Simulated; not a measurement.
# Ca2F12Pb2, a composed functional: a self-consistent calculation at fixed positions

Program: an electronic-structure code (development build), plane waves with its own PAW datasets. The cell is a known structure type with other elements put in, at an estimated volume. It was generated, and needn't be a real material.

## Input

Lengths are in Å, energies in eV and positions fractional. Keys for the starting density, mixing and convergence are left out.

```yaml
crystal:
  lattice:
    - [5.068521, 0.0, 0.0]
    - [0.0, 5.068521, 0.0]
    - [0.0, 0.0, 8.716689]
  atoms:
    - { symbol: Ca, position: [0.0, 0.0, 0.0] }
    - { symbol: Ca, position: [0.0, 0.0, 0.5] }
    - { symbol: F, position: [0.196, 0.196, 0.25] }
    - { symbol: F, position: [0.804, 0.196, 0.75] }
    - { symbol: F, position: [0.804, 0.804, 0.25] }
    - { symbol: F, position: [0.196, 0.804, 0.75] }
    - { symbol: F, position: [0.804, 0.804, 0.75] }
    - { symbol: F, position: [0.196, 0.804, 0.25] }
    - { symbol: F, position: [0.196, 0.196, 0.75] }
    - { symbol: F, position: [0.804, 0.196, 0.25] }
    - { symbol: F, position: [0.0, 0.5, 0.5] }
    - { symbol: F, position: [0.5, 0.0, 0.0] }
    - { symbol: F, position: [0.5, 0.5, 0.0] }
    - { symbol: F, position: [0.5, 0.5, 0.5] }
    - { symbol: Pb, position: [0.5, 0.5, 0.25] }
    - { symbol: Pb, position: [0.5, 0.5, 0.75] }
kpoints:
  mp_grid: { grid: [4, 4, 2], shift: [0.5, 0.5, 0.5] }
magnetization:
  spin_polarized: false
scf:
  occupations: { method: fermi_dirac }
  lower_state_search: "off"
hamiltonian:
  pseudopotentials: { kind: paw }
  xc: { exchange: { b88: 0.36, rpbe: 0.64 }, correlation: pbe }
basis:
  ecutwfc: 420
```

## Result

- Free energy: -37228.5879 eV per cell, -2326.7867 eV per atom (its zero depends on the PAW datasets)
- Energy extrapolated to zero smearing: -37228.5144 eV per cell
- Valence electrons: 132
- k-points at the start of the run: 3
- Spin: not polarised

Electrons near each atom are the smooth valence density's integral over a sphere (radii in Å: Ca 1.40, F 0.96, Pb 1.40). The spheres may overlap, only waves up to 11 Å⁻¹ are summed, and the values aren't ionic charges.

| Atom | Electrons |
|---|---|
| Ca 1 | 8.24 |
| Ca 2 | 8.24 |
| F 3 | 6.68 |
| F 4 | 6.68 |
| F 5 | 6.68 |
| F 6 | 6.68 |
| F 7 | 6.68 |
| F 8 | 6.68 |
| F 9 | 6.68 |
| F 10 | 6.68 |
| F 11 | 6.66 |
| F 12 | 6.66 |
| F 13 | 6.71 |
| F 14 | 6.71 |
| Pb 15 | 11.93 |
| Pb 16 | 11.93 |

Long-wave Fourier components of the smooth valence density, as its integral over the cell times exp(-iG·r), in electrons:

| h k l | d, Å | Re | Im |
|---|---|---|---|
| 0 1 0 | 5.069 | -1.75 | 0.00 |
| 1 0 0 | 5.069 | -1.75 | 0.00 |
| 0 1 1 | 4.382 | 13.1 | 0.00 |
| 0 1 -1 | 4.382 | 13.1 | 0.00 |
| 1 0 1 | 4.382 | -13.1 | 0.00 |
| 1 0 -1 | 4.382 | -13.1 | 0.00 |
| 0 0 2 | 4.358 | -30.6 | 0.00 |
| 1 1 0 | 3.584 | 34.8 | 0.00 |
| 1 -1 0 | 3.584 | 34.8 | 0.00 |
| 0 1 2 | 3.305 | 1.50 | 0.00 |
| 0 1 -2 | 3.305 | 1.50 | 0.00 |
| 1 0 2 | 3.305 | 1.50 | 0.00 |
| 1 0 -2 | 3.305 | 1.50 | 0.00 |
| 1 1 2 | 2.768 | -7.65 | 0.00 |

This state isn't known to be the ground state.
